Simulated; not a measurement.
# C4B4Nd2, PBE: a self-consistent calculation at fixed positions

Program: an electronic-structure code (development build), plane waves with its own PAW datasets. The cell is a crystal's, with a point defect. It was generated, and needn't be a real material.

## Input

Lengths are in Å, energies in eV and positions fractional. Keys for the starting density, mixing and convergence are left out.

```yaml
crystal:
  lattice:
    - [5.446994, 0.063343, -0.081486]
    - [0.063343, 5.67676, 0.130752]
    - [-0.057021, 0.091495, 3.745285]
  atoms:
    - { symbol: C, position: [0.162223, 0.662585, 0.497476] }
    - { symbol: C, position: [0.34356, 0.163936, 0.4996] }
    - { symbol: C, position: [0.846538, 0.345094, 0.500017] }
    - { symbol: B, position: [0.663771, 0.84179, 0.503954] }
    - { symbol: B, position: [0.363029, 0.8611, 0.499843] }
    - { symbol: B, position: [0.140084, 0.361164, 0.513514] }
    - { symbol: C, position: [0.641539, 0.140182, 0.498201] }
    - { symbol: B, position: [0.859154, 0.636205, 0.499768] }
    - { symbol: Nd, position: [0.996364, 0.999234, 0.000224] }
    - { symbol: Nd, position: [0.501357, 0.506036, 0.992842] }
kpoints:
  mp_grid: { grid: [4, 3, 5], shift: [0.0, 0.5, 0.5] }
magnetization:
  spin_polarized: false
scf:
  occupations: { method: fermi_dirac }
  lower_state_search: "off"
hamiltonian:
  pseudopotentials: { kind: paw }
  xc: pbe
total_charge: -2
basis:
  ecutwfc: 420
```

## Result

- Free energy: -16263.6450 eV per cell, -1626.3645 eV per atom (its zero depends on the PAW datasets)
- Energy extrapolated to zero smearing: -16263.1472 eV per cell
- Valence electrons: 58
- k-points at the start of the run: 31
- Spin: not polarised

Electrons near each atom are the smooth valence density's integral over a sphere (radii in Å: C 1.06, B 1.15, Nd 1.40). The spheres may overlap, only waves up to 11 Å⁻¹ are summed, and the values aren't ionic charges.

| Atom | Electrons |
|---|---|
| C 1 | 4.16 |
| C 2 | 4.15 |
| C 3 | 4.18 |
| B 4 | 3.65 |
| B 5 | 3.57 |
| B 6 | 3.64 |
| C 7 | 4.07 |
| B 8 | 3.63 |
| Nd 9 | 11.83 |
| Nd 10 | 11.83 |

Long-wave Fourier components of the smooth valence density, as its integral over the cell times exp(-iG·r), in electrons:

| h k l | d, Å | Re | Im |
|---|---|---|---|
| 0 1 0 | 5.671 | -0.02 | -0.98 |
| 1 0 0 | 5.444 | -0.09 | 0.31 |
| 1 1 0 | 3.975 | 12.0 | 0.76 |
| 1 -1 0 | 3.881 | 9.47 | -0.33 |
| 0 0 1 | 3.741 | -1.94 | 0.48 |
| 0 1 1 | 3.194 | 0.09 | 1.27 |
| 1 0 -1 | 3.129 | 0.02 | 0.53 |
| 0 1 -1 | 3.056 | -0.03 | 1.99 |
| 1 0 1 | 3.039 | 0.11 | 0.00 |
| 0 2 0 | 2.835 | 7.55 | -1.95 |
| 1 -1 -1 | 2.771 | 17.7 | 0.64 |
| 1 1 1 | 2.739 | 15.2 | -0.84 |
| 2 0 0 | 2.722 | 7.18 | 0.29 |
| 1 1 -1 | 2.709 | 14.7 | -1.05 |

This state isn't known to be the ground state.
